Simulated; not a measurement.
# Cd6Lu2, a composed functional: a self-consistent calculation at fixed positions

Program: an electronic-structure code (development build), plane waves with its own PAW datasets. The cell matches entry 1524111 of the Crystallography Open Database, at 1.032 times its volume per atom.

## Input

Lengths are in Å, energies in eV and positions fractional. Keys for the starting density, mixing and convergence are left out.

```yaml
crystal:
  lattice:
    - [3.607992, 5.314462, 0.0]
    - [3.607992, -5.314462, 0.0]
    - [0.0, 0.0, -4.821774]
  atoms:
    - { symbol: Cd, position: [0.3079, 0.1179, 0.75] }
    - { symbol: Cd, position: [0.6921, 0.8821, 0.25] }
    - { symbol: Cd, position: [0.1179, 0.3079, 0.25] }
    - { symbol: Cd, position: [0.8821, 0.6921, 0.75] }
    - { symbol: Lu, position: [0.3679, 0.6321, 0.75] }
    - { symbol: Lu, position: [0.6321, 0.3679, 0.25] }
    - { symbol: Cd, position: [0.8249, 0.1751, 0.75] }
    - { symbol: Cd, position: [0.1751, 0.8249, 0.25] }
kpoints:
  mp_grid: { grid: [2, 2, 3], shift: [0, 0, 0] }
magnetization:
  spin_polarized: false
scf:
  occupations: { method: gaussian, width: 0.0169 }
hamiltonian:
  pseudopotentials: { kind: paw }
  xc: { exchange: pbe, correlation: pbe, exx: { coeff: 0.127 } }
basis:
  ecutwfc: 420
```

## Result

The hybrid ran on the mesh above. Its free energy and density were then corrected to a 3×3×4 mesh, by adding the change that a PBE run showed between the two meshes.

- Free energy: -78999.8247 eV per cell, -9874.9781 eV per atom (its zero depends on the PAW datasets)
- Valence electrons: 170
- k-points at the start of the run: 6
- Spin: not polarised

Electrons near each atom are the smooth valence density's integral over a sphere (radii in Å: Cd 1.40, Lu 1.40). The spheres may overlap, only waves up to 11 Å⁻¹ are summed, and the values aren't ionic charges.

| Atom | Electrons |
|---|---|
| Cd 1 | 18.80 |
| Cd 2 | 18.80 |
| Cd 3 | 18.80 |
| Cd 4 | 18.80 |
| Lu 5 | 22.74 |
| Lu 6 | 22.74 |
| Cd 7 | 18.78 |
| Cd 8 | 18.78 |

Long-wave Fourier components of the smooth valence density, as its integral over the cell times exp(-iG·r), in electrons:

| h k l | d, Å | Re | Im |
|---|---|---|---|
| 0 1 0 | 5.970 | -0.18 | 0.00 |
| 1 0 0 | 5.970 | -0.18 | 0.00 |
| 1 -1 0 | 5.314 | 1.26 | 0.00 |
| 0 1 1 | 3.751 | -8.91 | 0.00 |
| 0 1 -1 | 3.751 | 8.91 | 0.00 |
| 1 0 1 | 3.751 | 8.91 | 0.00 |
| 1 0 -1 | 3.751 | -8.91 | 0.00 |
| 1 1 0 | 3.608 | 14.1 | 0.00 |
| 1 -1 1 | 3.571 | -5.78 | 0.00 |
| 1 -1 -1 | 3.571 | 5.78 | 0.00 |
| 1 -2 0 | 3.180 | -2.43 | 0.00 |
| 2 -1 0 | 3.180 | -2.43 | 0.00 |
| 0 2 0 | 2.985 | -36.5 | 0.00 |
| 2 0 0 | 2.985 | -36.5 | 0.00 |

This state isn't known to be the ground state.
